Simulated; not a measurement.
# Ge2LuZn2, r2SCAN: a self-consistent calculation at fixed positions

Program: an electronic-structure code (development build), plane waves with its own PAW datasets. The cell is a known structure type with other elements put in, at an estimated volume. It was generated, and needn't be a real material.

## Input

Lengths are in Å, energies in eV and positions fractional. Keys for the starting density, mixing and convergence are left out.

```yaml
crystal:
  lattice:
    - [0.0, 4.160549, 0.0]
    - [4.160549, 0.0, 0.0]
    - [2.080275, 2.080275, -5.361278]
  atoms:
    - { symbol: Ge, position: [0.386, 0.386, 0.228] }
    - { symbol: Ge, position: [0.614, 0.614, 0.772] }
    - { symbol: Lu, position: [0.0, 0.0, 0.0] }
    - { symbol: Zn, position: [0.75, 0.25, 0.5] }
    - { symbol: Zn, position: [0.25, 0.75, 0.5] }
kpoints:
  mp_grid: { grid: [5, 5, 4], shift: [0.0, 0.0, 0.0] }
magnetization:
  spin_polarized: false
scf:
  occupations: { method: fermi_dirac }
  lower_state_search: "off"
hamiltonian:
  pseudopotentials: { kind: paw }
  xc: r2scan
basis:
  ecutwfc: 500
```

## Result

- Free energy: -30002.0078 eV per cell, -6000.4016 eV per atom (its zero depends on the PAW datasets)
- Energy extrapolated to zero smearing: -30001.9760 eV per cell
- Valence electrons: 77
- k-points at the start of the run: 33
- Spin: not polarised

Electrons near each atom are the smooth valence density's integral over a sphere (radii in Å: Ge 1.40, Lu 1.40, Zn 1.40). The spheres may overlap, only waves up to 11 Å⁻¹ are summed, and the values aren't ionic charges.

| Atom | Electrons |
|---|---|
| Ge 1 | 13.27 |
| Ge 2 | 13.27 |
| Lu 3 | 22.75 |
| Zn 4 | 11.47 |
| Zn 5 | 11.47 |

Long-wave Fourier components of the smooth valence density, as its integral over the cell times exp(-iG·r), in electrons:

| h k l | d, Å | Re | Im |
|---|---|---|---|
| 0 0 1 | 5.361 | 3.93 | 0.00 |
| 0 1 0 | 3.879 | 2.79 | 0.00 |
| 0 1 1 | 3.879 | 2.79 | 0.00 |
| 1 0 0 | 3.879 | 2.79 | 0.00 |
| 1 0 1 | 3.879 | 2.79 | 0.00 |
| 1 1 1 | 2.942 | 19.3 | 0.00 |
| 1 -1 0 | 2.942 | 19.3 | 0.00 |
| 0 1 2 | 2.711 | 26.1 | 0.00 |
| 0 1 -1 | 2.711 | 26.1 | 0.00 |
| 1 0 2 | 2.711 | 26.1 | 0.00 |
| 1 0 -1 | 2.711 | 26.1 | 0.00 |
| 0 0 2 | 2.681 | 14.2 | 0.00 |
| 1 1 0 | 2.579 | 33.4 | 0.00 |
| 1 1 2 | 2.579 | 33.4 | 0.00 |

This state isn't known to be the ground state.
